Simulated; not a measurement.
# SiGe2S2, a composed functional: a self-consistent calculation at fixed positions

Program: an electronic-structure code (development build), plane waves with its own PAW datasets. The cell is a known structure type with other elements put in, then strained and with its atoms displaced. It was generated, and needn't be a real material.

## Input

Lengths are in Å, energies in eV and positions fractional. Keys for the starting density, mixing and convergence are left out.

```yaml
crystal:
  lattice:
    - [-0.007694, 3.636609, 0.075278]
    - [3.68574, -0.007694, -0.105883]
    - [2.02655, 1.681134, -6.596026]
  atoms:
    - { symbol: Si, position: [0.016515, 0.089126, 0.976172] }
    - { symbol: Ge, position: [0.757467, 0.24219, 0.503745] }
    - { symbol: Ge, position: [0.237607, 0.756366, 0.494696] }
    - { symbol: S, position: [0.387597, 0.343895, 0.268432] }
    - { symbol: S, position: [0.659945, 0.609406, 0.720348] }
kpoints:
  mp_grid: { grid: [5, 5, 3], shift: [0.5, 0.0, 0.5] }
magnetization:
  spin_polarized: false
scf:
  occupations: { method: methfessel_paxton, width: 0.0518 }
  lower_state_search: "off"
hamiltonian:
  pseudopotentials: { kind: paw }
  xc: { exchange: r2scan, correlation: pbe }
basis:
  ecutwfc: 500
```

## Result

- Free energy: -11048.1603 eV per cell, -2209.6321 eV per atom (its zero depends on the PAW datasets)
- Energy extrapolated to zero smearing: -11048.1603 eV per cell
- Valence electrons: 44
- k-points at the start of the run: 38
- Spin: not polarised

Electrons near each atom are the smooth valence density's integral over a sphere (radii in Å: Si 1.40, Ge 1.40, S 1.32). The spheres may overlap, only waves up to 11 Å⁻¹ are summed, and the values aren't ionic charges.

| Atom | Electrons |
|---|---|
| Si 1 | 2.70 |
| Ge 2 | 13.50 |
| Ge 3 | 13.55 |
| S 4 | 5.51 |
| S 5 | 5.59 |

Long-wave Fourier components of the smooth valence density, as its integral over the cell times exp(-iG·r), in electrons:

| h k l | d, Å | Re | Im |
|---|---|---|---|
| 0 0 1 | 6.569 | -23.8 | 0.26 |
| 0 1 1 | 3.598 | -3.09 | -1.35 |
| 1 0 0 | 3.540 | -1.44 | 0.47 |
| 0 1 0 | 3.493 | -2.18 | -1.36 |
| 1 0 1 | 3.467 | -4.60 | 0.53 |
| 0 0 2 | 3.284 | 15.7 | 0.14 |
| 0 1 2 | 2.901 | 4.68 | 0.71 |
| 1 0 -1 | 2.854 | 4.03 | -0.93 |
| 1 0 2 | 2.742 | 6.65 | -0.12 |
| 0 1 -1 | 2.742 | 2.89 | -0.01 |
| 1 -1 0 | 2.590 | -13.4 | -1.10 |
| 1 1 1 | 2.583 | -13.2 | -0.57 |
| 1 -1 -1 | 2.468 | 16.9 | 0.39 |
| 1 1 2 | 2.413 | 16.5 | 0.34 |

This state isn't known to be the ground state.
